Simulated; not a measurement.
# Re2Ba4O12Ca2, PBEsol: a self-consistent calculation at fixed positions

Program: an electronic-structure code (development build), plane waves with its own PAW datasets. The cell is a slab in vacuum. It was generated, and needn't be a real material.

## Input

Lengths are in Å, energies in eV and positions fractional. Keys for the starting density, mixing and convergence are left out.

```yaml
crystal:
  lattice:
    - [5.756688, 0.0, 0.0]
    - [0.003353, 5.76443, 0.0]
    - [0.0, 0.0, 24.73667949]
  atoms:
    - { symbol: Re, position: [0.385558, 0.385006, 0.45985336] }
    - { symbol: Re, position: [0.884767, 0.89127, 0.6279311] }
    - { symbol: Ba, position: [0.864272, 0.3897, 0.3814616] }
    - { symbol: Ba, position: [0.385399, 0.898522, 0.54393338] }
    - { symbol: Ba, position: [0.391814, 0.884191, 0.38099029] }
    - { symbol: Ba, position: [0.909834, 0.373996, 0.54468265] }
    - { symbol: O, position: [0.652254, 0.584034, 0.46353295] }
    - { symbol: O, position: [0.169147, 0.099759, 0.62623844] }
    - { symbol: O, position: [0.612718, 0.128005, 0.46262528] }
    - { symbol: O, position: [0.11095, 0.623292, 0.62802738] }
    - { symbol: O, position: [0.112915, 0.170078, 0.46231781] }
    - { symbol: O, position: [0.62991, 0.682915, 0.62835038] }
    - { symbol: O, position: [0.186845, 0.635114, 0.46105918] }
    - { symbol: O, position: [0.691398, 0.14306, 0.62907791] }
    - { symbol: O, position: [0.392883, 0.380055, 0.38627713] }
    - { symbol: O, position: [0.89468, 0.873649, 0.55215364] }
    - { symbol: O, position: [0.877655, 0.877955, 0.37092209] }
    - { symbol: O, position: [0.396102, 0.386187, 0.53757505] }
    - { symbol: Ca, position: [0.88364, 0.874546, 0.46665893] }
    - { symbol: Ca, position: [0.402687, 0.38282, 0.62696054] }
kpoints:
  mp_grid: { grid: [3, 3, 1], shift: [0.0, 0.0, 0.0] }
magnetization:
  spin_polarized: false
scf:
  occupations: { method: fermi_dirac }
hamiltonian:
  pseudopotentials: { kind: paw }
  xc: pbesol
basis:
  ecutwfc: 420
```

## Result

- Free energy: -55258.2001 eV per cell, -2762.9100 eV per atom (its zero depends on the PAW datasets)
- Energy extrapolated to zero smearing: -55258.0500 eV per cell
- Valence electrons: 162
- k-points at the start of the run: 5
- Spin: not polarised

Electrons near each atom are the smooth valence density's integral over a sphere (radii in Å: Re 1.40, Ba 1.40, O 0.95, Ca 1.40). The spheres may overlap, only waves up to 11 Å⁻¹ are summed, and the values aren't ionic charges.

| Atom | Electrons |
|---|---|
| Re 1 | 14.93 |
| Re 2 | 14.37 |
| Ba 3 | 7.38 |
| Ba 4 | 7.41 |
| Ba 5 | 7.36 |
| Ba 6 | 7.42 |
| O 7 | 5.74 |
| O 8 | 5.64 |
| O 9 | 5.71 |
| O 10 | 5.61 |
| O 11 | 5.69 |
| O 12 | 5.67 |
| O 13 | 5.77 |
| O 14 | 5.73 |
| O 15 | 5.74 |
| O 16 | 5.72 |
| O 17 | 5.50 |
| O 18 | 5.71 |
| Ca 19 | 9.13 |
| Ca 20 | 8.98 |

Long-wave Fourier components of the smooth valence density, as the integral over the cell of the density times exp(-iG·r), in electrons:

| h k l | d, Å | Re | Im |
|---|---|---|---|
| 0 0 1 | 24.737 | -135 | 10.8 |
| 0 0 2 | 12.368 | 68.6 | -11.8 |
| 0 0 3 | 8.246 | -1.64 | -0.01 |
| 0 0 4 | 6.184 | -32.8 | 18.4 |
| 0 1 0 | 5.764 | 0.18 | -0.70 |
| 1 0 0 | 5.757 | -0.84 | 1.62 |
| 0 1 1 | 5.614 | -1.85 | 7.43 |
| 0 1 -1 | 5.614 | 5.01 | -3.13 |
| 1 0 1 | 5.607 | -0.88 | 5.02 |
| 1 0 -1 | 5.607 | 4.81 | -4.48 |
| 0 1 2 | 5.225 | 0.24 | -13.7 |
| 0 1 -2 | 5.225 | -11.1 | 3.29 |
| 1 0 2 | 5.219 | 0.22 | -12.1 |
| 1 0 -2 | 5.219 | -8.92 | 3.32 |

This state isn't known to be the ground state.
